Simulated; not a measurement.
# Cu2Mn2F8, a composed functional: a self-consistent calculation at fixed positions

Program: an electronic-structure code (development build), plane waves with its own PAW datasets. The cell is a known structure type with other elements put in, at an estimated volume. It was generated, and needn't be a real material.

## Input

Lengths are in Å, energies in eV and positions fractional. Keys for the starting density, mixing and convergence are left out.

```yaml
crystal:
  lattice:
    - [2.98230339, 4.48107141, 0.0]
    - [2.98230339, -4.48107141, 0.0]
    - [0.0, 0.0, -6.68814896]
  atoms:
    - { symbol: Cu, position: [0.0, 0.0, 0.0] }
    - { symbol: Cu, position: [0.0, 0.0, 0.5] }
    - { symbol: Mn, position: [0.355, 0.645, 0.75] }
    - { symbol: Mn, position: [0.645, 0.355, 0.25] }
    - { symbol: F, position: [0.24, 0.76, 0.97] }
    - { symbol: F, position: [0.76, 0.24, 0.47] }
    - { symbol: F, position: [0.76, 0.24, 0.03] }
    - { symbol: F, position: [0.24, 0.76, 0.53] }
    - { symbol: F, position: [0.24, 0.28, 0.75] }
    - { symbol: F, position: [0.76, 0.72, 0.25] }
    - { symbol: F, position: [0.28, 0.24, 0.25] }
    - { symbol: F, position: [0.72, 0.76, 0.75] }
kpoints:
  mp_grid: { grid: [4, 4, 3], shift: [0.0, 0.0, 0.5] }
magnetization:
  spin_polarized: false
scf:
  occupations: { method: fermi_dirac }
  lower_state_search: "off"
hamiltonian:
  pseudopotentials: { kind: paw }
  xc: { exchange: { rpw86: 0.45, pbe: 0.55 }, correlation: vwn5 }
basis:
  ecutwfc: 420
```

## Result

- Free energy: -27778.8199 eV per cell, -2314.9017 eV per atom (its zero depends on the PAW datasets)
- Energy extrapolated to zero smearing: -27778.7611 eV per cell
- Valence electrons: 124
- k-points at the start of the run: 14
- Spin: not polarised

Electrons near each atom are the smooth valence density's integral over a sphere (radii in Å: Cu 1.40, Mn 1.40, F 0.96). The spheres may overlap, only waves up to 11 Å⁻¹ are summed, and the values aren't ionic charges.

| Atom | Electrons |
|---|---|
| Cu 1 | 18.08 |
| Cu 2 | 18.08 |
| Mn 3 | 15.65 |
| Mn 4 | 15.65 |
| F 5 | 6.72 |
| F 6 | 6.72 |
| F 7 | 6.72 |
| F 8 | 6.72 |
| F 9 | 6.72 |
| F 10 | 6.72 |
| F 11 | 6.72 |
| F 12 | 6.72 |

Long-wave Fourier components of the smooth valence density, as its integral over the cell times exp(-iG·r), in electrons:

| h k l | d, Å | Re | Im |
|---|---|---|---|
| 0 1 0 | 4.965 | 18.4 | 0.00 |
| 1 0 0 | 4.965 | 18.4 | 0.00 |
| 1 -1 0 | 4.481 | 26.3 | 0.00 |
| 0 1 1 | 3.987 | -23.2 | 0.00 |
| 0 1 -1 | 3.987 | 23.2 | 0.00 |
| 1 0 1 | 3.987 | 23.2 | 0.00 |
| 1 0 -1 | 3.987 | -23.2 | 0.00 |
| 1 -1 1 | 3.723 | -27.4 | 0.00 |
| 1 -1 -1 | 3.723 | 27.4 | 0.00 |
| 0 0 2 | 3.344 | 7.06 | 0.00 |
| 1 1 0 | 2.982 | 49.6 | 0.00 |
| 0 1 2 | 2.774 | 42.8 | 0.00 |
| 0 1 -2 | 2.774 | 42.8 | 0.00 |
| 1 0 2 | 2.774 | 42.8 | 0.00 |

This state isn't known to be the ground state.
